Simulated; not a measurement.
# Ni8Si8Y5C6, r2SCAN: a self-consistent calculation at fixed positions

Program: an electronic-structure code (development build), plane waves with its own PAW datasets. The cell is a crystal's, with a point defect. It was generated, and needn't be a real material.

## Input

Lengths are in Å, energies in eV and positions fractional. Keys for the starting density, mixing and convergence are left out.

```yaml
crystal:
  lattice:
    - [-0.008133, 7.630536, 0.052243]
    - [3.791434, -0.004067, 0.011509]
    - [1.856289, -2.003773, -13.718859]
  atoms:
    - { symbol: Ni, position: [0.948767, 0.609737, 0.796612] }
    - { symbol: Ni, position: [0.444409, 0.577633, 0.802289] }
    - { symbol: Ni, position: [0.200855, 0.112321, 0.798247] }
    - { symbol: Ni, position: [0.70141, 0.099997, 0.792449] }
    - { symbol: Ni, position: [0.562985, 0.374677, 0.208295] }
    - { symbol: Ni, position: [0.055203, 0.414342, 0.207134] }
    - { symbol: Ni, position: [0.316641, 0.918162, 0.206358] }
    - { symbol: Ni, position: [0.791055, 0.883107, 0.194162] }
    - { symbol: Si, position: [0.928374, 0.129041, 0.714108] }
    - { symbol: Si, position: [0.42084, 0.156846, 0.705683] }
    - { symbol: Si, position: [0.578729, 0.851973, 0.295278] }
    - { symbol: Si, position: [0.085504, 0.839096, 0.295474] }
    - { symbol: Si, position: [0.228101, 0.551585, 0.879366] }
    - { symbol: Si, position: [0.718036, 0.552739, 0.886507] }
    - { symbol: Si, position: [0.275742, 0.446158, 0.11367] }
    - { symbol: Si, position: [0.767884, 0.430118, 0.115209] }
    - { symbol: "Y", position: [0.000683, 0.973425, 0.998396] }
    - { symbol: "Y", position: [0.494574, 0.993102, 0.003308] }
    - { symbol: C, position: [0.900516, 0.206068, 0.585691] }
    - { symbol: C, position: [0.397122, 0.207462, 0.588329] }
    - { symbol: C, position: [0.596373, 0.771049, 0.401801] }
    - { symbol: C, position: [0.092048, 0.821934, 0.397526] }
    - { symbol: C, position: [0.258504, 0.507365, 0.000161] }
    - { symbol: C, position: [0.741496, 0.487481, 0.000361] }
    - { symbol: "Y", position: [0.333347, 0.28075, 0.399971] }
    - { symbol: "Y", position: [0.655558, 0.702063, 0.59721] }
    - { symbol: "Y", position: [0.146608, 0.71538, 0.599699] }
kpoints:
  mp_grid: { grid: [3, 5, 2], shift: [0.5, 0.0, 0.0] }
magnetization:
  spin_polarized: false
scf:
  occupations: { method: fermi_dirac }
  lower_state_search: "off"
hamiltonian:
  pseudopotentials: { kind: paw }
  xc: r2scan
total_charge: 1
basis:
  ecutwfc: 500
```

## Result

- Free energy: -72694.8518 eV per cell, -2692.4019 eV per atom (its zero depends on the PAW datasets)
- Energy extrapolated to zero smearing: -72694.6485 eV per cell
- Valence electrons: 254
- k-points at the start of the run: 16
- Spin: not polarised

Electrons near each atom are the smooth valence density's integral over a sphere (radii in Å: Ni 1.38, Si 1.40, Y 1.40, C 1.06). The spheres may overlap, only waves up to 11 Å⁻¹ are summed, and the values aren't ionic charges.

| Atom | Electrons |
|---|---|
| Ni 1 | 18.20 |
| Ni 2 | 18.24 |
| Ni 3 | 18.28 |
| Ni 4 | 18.14 |
| Ni 5 | 18.16 |
| Ni 6 | 18.02 |
| Ni 7 | 18.12 |
| Ni 8 | 18.09 |
| Si 9 | 4.52 |
| Si 10 | 4.61 |
| Si 11 | 5.01 |
| Si 12 | 5.10 |
| Si 13 | 4.83 |
| Si 14 | 4.72 |
| Si 15 | 4.70 |
| Si 16 | 4.91 |
| Y 17 | 8.74 |
| Y 18 | 8.79 |
| C 19 | 3.70 |
| C 20 | 3.97 |
| C 21 | 3.94 |
| C 22 | 4.05 |
| C 23 | 4.43 |
| C 24 | 4.49 |
| Y 25 | 8.76 |
| Y 26 | 8.69 |
| Y 27 | 8.72 |

Long-wave Fourier components of the smooth valence density, as its integral over the cell times exp(-iG·r), in electrons:

| h k l | d, Å | Re | Im |
|---|---|---|---|
| 0 0 1 | 13.710 | 38.3 | 5.28 |
| 1 0 0 | 7.543 | -6.98 | -7.15 |
| 1 0 -1 | 7.076 | 5.38 | 0.65 |
| 0 0 2 | 6.855 | -81.9 | -6.74 |
| 1 0 1 | 6.224 | -0.77 | 12.1 |
| 1 0 -2 | 5.504 | -11.2 | 1.33 |
| 1 0 2 | 4.730 | 10.4 | -5.38 |
| 0 0 3 | 4.570 | -65.3 | 7.74 |
| 1 0 -3 | 4.200 | 2.87 | -4.59 |
| 2 0 -1 | 3.786 | 5.68 | 7.72 |
| 2 0 0 | 3.772 | -1.37 | -6.75 |
| 0 1 0 | 3.759 | 2.69 | 4.38 |
| 0 1 1 | 3.753 | 2.00 | -5.93 |
| 1 0 3 | 3.671 | -2.20 | -3.42 |

This state isn't known to be the ground state.
